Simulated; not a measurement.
# F3La, a composed functional: a self-consistent calculation at fixed positions

Program: an electronic-structure code (development build), plane waves with its own PAW datasets. The cell is strained, with displaced atoms. It was generated, and needn't be a real material.

## Input

Lengths are in Å, energies in eV and positions fractional. Keys for the starting density, mixing and convergence are left out.

```yaml
crystal:
  lattice:
    - [0.001066, 3.746103, -0.00529]
    - [3.768266, 0.001066, -0.003516]
    - [1.887733, 1.878199, -3.25264]
  atoms:
    - { symbol: F, position: [0.264008, 0.813828, 0.495047] }
    - { symbol: F, position: [0.679063, 0.262942, 0.469629] }
    - { symbol: La, position: [0.066676, 0.972284, 0.036633] }
    - { symbol: F, position: [0.443033, 0.441832, 0.083664] }
kpoints:
  mp_grid: { grid: [3, 3, 3], shift: [0, 0, 0] }
magnetization:
  spin_polarized: false
scf:
  occupations: { method: fermi_dirac, width: 0.0487 }
hamiltonian:
  pseudopotentials: { kind: paw }
  xc:
    exchange: pbe
    correlation: pbe
    exx: { coeff: 0.438, omega: 0.112 }
basis:
  ecutwfc: 420
```

## Result

The hybrid ran on the mesh above. Its free energy and density were then corrected to a 6×6×6 mesh, by adding the change that a PBE run showed between the two meshes.

- Free energy: -8688.8492 eV per cell, -2172.2123 eV per atom (its zero depends on the PAW datasets)
- Valence electrons: 32
- k-points at the start of the run: 14
- Spin: not polarised

Electrons near each atom are the smooth valence density's integral over a sphere (radii in Å: F 0.96, La 1.40). The spheres may overlap, only waves up to 11 Å⁻¹ are summed, and the values aren't ionic charges.

| Atom | Electrons |
|---|---|
| F 1 | 6.87 |
| F 2 | 6.88 |
| La 3 | 8.19 |
| F 4 | 6.85 |

Long-wave Fourier components of the smooth valence density, as its integral over the cell times exp(-iG·r), in electrons:

| h k l | d, Å | Re | Im |
|---|---|---|---|
| 0 1 1 | 3.262 | -3.92 | 1.02 |
| 0 1 0 | 3.257 | 0.82 | -1.70 |
| 1 0 1 | 3.249 | 1.65 | -0.71 |
| 0 0 1 | 3.248 | -2.03 | -5.19 |
| 1 0 0 | 3.241 | -4.28 | -4.43 |
| 1 1 1 | 2.657 | -1.10 | -0.88 |
| 1 -1 0 | 2.656 | -1.51 | -6.00 |
| 1 1 2 | 2.060 | 12.2 | -1.25 |
| 1 -1 1 | 2.057 | 11.9 | 0.88 |
| 1 -1 -1 | 2.055 | 13.1 | 4.05 |
| 1 1 0 | 2.054 | 12.3 | 1.92 |
| 0 2 1 | 1.884 | 11.3 | -1.64 |
| 0 1 2 | 1.879 | 0.49 | 1.98 |
| 1 0 2 | 1.877 | -5.04 | 0.32 |

This state isn't known to be the ground state.
